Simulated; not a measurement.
# F8Cs2Au2, PBEsol with spin-orbit coupling: a self-consistent calculation at fixed positions

Program: an electronic-structure code (development build), plane waves with its own PAW datasets. The cell is a known structure type with other elements put in, at an estimated volume. It was generated, and needn't be a real material.

## Input

Lengths are in Å, energies in eV and positions fractional. Keys for the starting density, mixing and convergence are left out.

```yaml
crystal:
  lattice:
    - [0.0, 6.206514, 0.0]
    - [6.206514, 0.0, 0.0]
    - [3.103257, 3.103257, -5.89567]
  atoms:
    - { symbol: F, position: [0.785, 0.285, 0.764] }
    - { symbol: F, position: [0.285, 0.451, 0.764] }
    - { symbol: F, position: [0.451, 0.951, 0.764] }
    - { symbol: F, position: [0.951, 0.785, 0.764] }
    - { symbol: F, position: [0.715, 0.549, 0.236] }
    - { symbol: F, position: [0.215, 0.715, 0.236] }
    - { symbol: F, position: [0.049, 0.215, 0.236] }
    - { symbol: F, position: [0.549, 0.049, 0.236] }
    - { symbol: Cs, position: [0.25, 0.25, 0.5] }
    - { symbol: Cs, position: [0.75, 0.75, 0.5] }
    - { symbol: Au, position: [0.5, 0.0, 0.0] }
    - { symbol: Au, position: [0.0, 0.5, 0.0] }
kpoints:
  mp_grid: { grid: [4, 4, 3], shift: [0.5, 0.5, 0.0] }
magnetization:
  noncollinear: true
  spin_orbit: true
scf:
  occupations: { method: fermi_dirac, width: 0.049 }
hamiltonian:
  pseudopotentials: { kind: paw_fr }
  xc: pbesol
basis:
  ecutwfc: 420
```

## Result

- Free energy: -43669.3396 eV per cell, -3639.1116 eV per atom (its zero depends on the PAW datasets)
- Energy extrapolated to zero smearing: -43669.3396 eV per cell
- Valence electrons: 112
- k-points at the start of the run: 16
- Spin: spinor wavefunctions, with every site's spin moment under 0.01 μB

Electrons near each atom are the smooth valence density's integral over a sphere (radii in Å: F 0.96, Cs 1.40, Au 1.40). The spheres may overlap, only waves up to 11 Å⁻¹ are summed, and the values aren't ionic charges.

| Atom | Electrons |
|---|---|
| F 1 | 6.64 |
| F 2 | 6.64 |
| F 3 | 6.64 |
| F 4 | 6.64 |
| F 5 | 6.64 |
| F 6 | 6.64 |
| F 7 | 6.64 |
| F 8 | 6.64 |
| Cs 9 | 6.75 |
| Cs 10 | 6.75 |
| Au 11 | 17.82 |
| Au 12 | 17.82 |

Long-wave Fourier components of the smooth valence density, as its integral over the cell times exp(-iG·r), in electrons:

| h k l | d, Å | Re | Im |
|---|---|---|---|
| 0 0 1 | 5.896 | 24.1 | 0.00 |
| 1 1 1 | 4.389 | -31.2 | 0.00 |
| 1 -1 0 | 4.389 | -31.2 | 0.00 |
| 1 1 0 | 3.520 | -34.9 | 0.00 |
| 1 1 2 | 3.520 | -34.9 | 0.00 |
| 1 -1 1 | 3.520 | -34.9 | 0.00 |
| 1 -1 -1 | 3.520 | -34.9 | 0.00 |
| 0 2 1 | 3.103 | 7.77 | 0.00 |
| 2 0 1 | 3.103 | 7.77 | 0.00 |
| 0 0 2 | 2.948 | -13.9 | 0.00 |
| 0 2 0 | 2.746 | 14.3 | 0.00 |
| 0 2 2 | 2.746 | 14.3 | 0.00 |
| 2 0 0 | 2.746 | 14.3 | 0.00 |
| 2 0 2 | 2.746 | 14.3 | 0.00 |

This state isn't known to be the ground state.
